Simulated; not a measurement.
# Zn2Si2O8Co4, PBE +U: a self-consistent calculation at fixed positions

Program: an electronic-structure code (development build), plane waves with its own PAW datasets. The cell is a known structure type with other elements put in, then strained and with its atoms displaced. It was generated, and needn't be a real material.

## Input

Lengths are in Å, energies in eV and positions fractional. Keys for the starting density, mixing and convergence are left out.

```yaml
crystal:
  lattice:
    - [6.573593, 0.03369, -0.201369]
    - [0.026556, 5.095261, 0.054134]
    - [-0.117453, 0.053576, 5.034708]
  atoms:
    - { symbol: Zn, position: [0.993984, 0.176593, 0.970306] }
    - { symbol: Zn, position: [0.500758, 0.810105, 0.492401] }
    - { symbol: Si, position: [0.265758, 0.699079, 0.006068] }
    - { symbol: Si, position: [0.751485, 0.34255, 0.507221] }
    - { symbol: O, position: [0.710649, 0.596654, 0.428204] }
    - { symbol: O, position: [0.212262, 0.392169, 0.94219] }
    - { symbol: Co, position: [0.508277, 0.198211, 0.999138] }
    - { symbol: Co, position: [0.010138, 0.784252, 0.491275] }
    - { symbol: O, position: [0.315415, 0.699264, 0.333915] }
    - { symbol: O, position: [0.796, 0.325298, 0.807685] }
    - { symbol: Co, position: [0.761066, 0.686634, 0.002297] }
    - { symbol: Co, position: [0.236598, 0.337713, 0.498008] }
    - { symbol: O, position: [0.977482, 0.213476, 0.333637] }
    - { symbol: O, position: [0.44788, 0.796256, 0.861896] }
    - { symbol: O, position: [0.56985, 0.125613, 0.480017] }
    - { symbol: O, position: [0.043895, 0.846595, 0.920842] }
kpoints:
  mp_grid: { grid: [3, 4, 4], shift: [0.5, 0.5, 0.0] }
magnetization:
  spin_polarized: true
scf:
  occupations: { method: fermi_dirac }
hamiltonian:
  pseudopotentials: { kind: paw }
  xc: pbe
  hubbard:
    projectors: all-electron-ortho-atomic
    sites: [{ species: Co, l: d, u_eff: 3.17 }]
basis:
  ecutwfc: 420
```

## Result

- Free energy: -32941.4471 eV per cell, -2058.8404 eV per atom (its zero depends on the PAW datasets)
- Energy extrapolated to zero smearing: -32941.4251 eV per cell
- Valence electrons: 148
- k-points at the start of the run: 24
- Spin: collinear
- Total spin moment of the cell: about 8.2 μB

Electrons near each atom are the smooth valence density's integral over a sphere (radii in Å: Zn 1.40, Si 1.40, O 0.95, Co 1.39). The spheres may overlap, only waves up to 11 Å⁻¹ are summed, and the values aren't ionic charges. The spin moments are the program's own, from other spheres that don't overlap.

| Atom | Electrons | Spin moment, μB |
|---|---|---|
| Zn 1 | 13.64 | 0.01 |
| Zn 2 | 14.38 | 0.00 |
| Si 3 | 7.55 | 0.00 |
| Si 4 | 8.53 | 0.00 |
| O 5 | 6.14 | 0.01 |
| O 6 | 5.88 | 0.02 |
| Co 7 | 16.19 | 1.81 |
| Co 8 | 16.25 | 1.81 |
| O 9 | 6.09 | 0.01 |
| O 10 | 6.07 | 0.02 |
| Co 11 | 16.36 | 1.78 |
| Co 12 | 16.44 | 1.84 |
| O 13 | 5.74 | 0.04 |
| O 14 | 5.95 | 0.02 |
| O 15 | 5.93 | 0.02 |
| O 16 | 5.91 | 0.02 |

Long-wave Fourier components of the smooth valence density, as its integral over the cell times exp(-iG·r), in electrons:

| h k l | d, Å | Re | Im |
|---|---|---|---|
| 1 0 0 | 6.567 | 2.04 | 0.38 |
| 0 1 0 | 5.094 | -2.60 | 2.61 |
| 0 0 1 | 5.028 | -0.63 | 1.58 |
| 1 0 -1 | 4.101 | -0.51 | 16.4 |
| 1 1 0 | 4.047 | -14.5 | 3.64 |
| 1 -1 0 | 4.003 | 9.65 | -1.30 |
| 1 0 1 | 3.892 | -4.75 | 17.0 |
| 0 1 1 | 3.618 | 6.95 | -11.6 |
| 0 1 -1 | 3.540 | 0.42 | -14.1 |
| 2 0 0 | 3.283 | 15.1 | -2.88 |
| 1 -1 -1 | 3.211 | 1.60 | -6.34 |
| 1 1 -1 | 3.178 | 0.16 | -5.73 |
| 1 1 1 | 3.128 | 0.92 | -5.32 |
| 1 -1 1 | 3.058 | 5.41 | -12.1 |

This state isn't known to be the ground state.
